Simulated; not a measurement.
# Bi4S7GaInCd, PBE: a self-consistent calculation at fixed positions

Program: an electronic-structure code (development build), plane waves with its own PAW datasets. The cell is a stack of two films. It was generated, and needn't be a real material.

## Input

Lengths are in Å, energies in eV and positions fractional. Keys for the starting density, mixing and convergence are left out.

```yaml
crystal:
  lattice:
    - [4.117512, -0.013758, 0.039763]
    - [0.044363, -12.921749, 0.245897]
    - [0.073374, -0.140716, 7.614451]
  atoms:
    - { symbol: Bi, position: [0.62131, 0.860998, 0.036208] }
    - { symbol: Bi, position: [0.151183, 0.987852, 0.256459] }
    - { symbol: Bi, position: [0.63307, 0.28165, 0.199441] }
    - { symbol: Bi, position: [0.140291, 0.569228, 0.094637] }
    - { symbol: S, position: [0.10797, 0.393671, 0.392109] }
    - { symbol: S, position: [0.638639, 0.694949, 0.324906] }
    - { symbol: S, position: [0.648127, 0.12483, 0.45521] }
    - { symbol: S, position: [0.38016, 0.091049, 0.878088] }
    - { symbol: S, position: [0.90408, 0.860484, 0.73696] }
    - { symbol: Ga, position: [0.9135, 0.032231, 0.736053] }
    - { symbol: In, position: [0.92667, 0.560333, 0.734457] }
    - { symbol: Cd, position: [0.405706, 0.281769, 0.870545] }
    - { symbol: S, position: [0.400129, 0.676752, 0.598411] }
    - { symbol: S, position: [0.909167, 0.366563, 0.752226] }
kpoints:
  mp_grid: { grid: [5, 2, 3], shift: [0.5, 0.0, 0.5] }
magnetization:
  spin_polarized: false
scf:
  occupations: { method: fermi_dirac }
  lower_state_search: "off"
hamiltonian:
  pseudopotentials: { kind: paw }
  xc: pbe
basis:
  ecutwfc: 420
```

## Result

- Free energy: -73534.4573 eV per cell, -5252.4612 eV per atom (its zero depends on the PAW datasets)
- Energy extrapolated to zero smearing: -73534.3232 eV per cell
- Valence electrons: 148
- k-points at the start of the run: 16
- Spin: not polarised

Electrons near each atom are the smooth valence density's integral over a sphere (radii in Å: Bi 1.40, S 1.32, Ga 1.40, In 1.40, Cd 1.40). The spheres may overlap, only waves up to 11 Å⁻¹ are summed, and the values aren't ionic charges.

| Atom | Electrons |
|---|---|
| Bi 1 | 12.78 |
| Bi 2 | 12.65 |
| Bi 3 | 12.67 |
| Bi 4 | 12.62 |
| S 5 | 5.01 |
| S 6 | 5.08 |
| S 7 | 5.10 |
| S 8 | 5.29 |
| S 9 | 5.28 |
| Ga 10 | 12.01 |
| In 11 | 11.38 |
| Cd 12 | 18.87 |
| S 13 | 5.15 |
| S 14 | 5.32 |

Long-wave Fourier components of the smooth valence density, as its integral over the cell times exp(-iG·r), in electrons:

| h k l | d, Å | Re | Im |
|---|---|---|---|
| 0 1 0 | 12.915 | 4.33 | -12.9 |
| 0 0 1 | 7.609 | 25.5 | 8.58 |
| 0 1 1 | 6.666 | 5.49 | -7.33 |
| 0 2 0 | 6.457 | 3.98 | 2.41 |
| 0 1 -1 | 6.451 | -6.22 | -1.89 |
| 0 2 1 | 5.017 | -2.44 | 14.6 |
| 0 2 -1 | 4.835 | -12.5 | 10.5 |
| 0 3 0 | 4.305 | 23.3 | 29.0 |
| 1 0 0 | 4.117 | 1.06 | 2.10 |
| 1 1 0 | 3.929 | -8.62 | 21.1 |
| 1 -1 0 | 3.915 | 0.81 | -7.56 |
| 0 3 1 | 3.808 | -3.06 | 24.9 |
| 0 0 2 | 3.805 | -28.8 | 1.66 |
| 0 3 -1 | 3.688 | -9.39 | 28.2 |

This state isn't known to be the ground state.
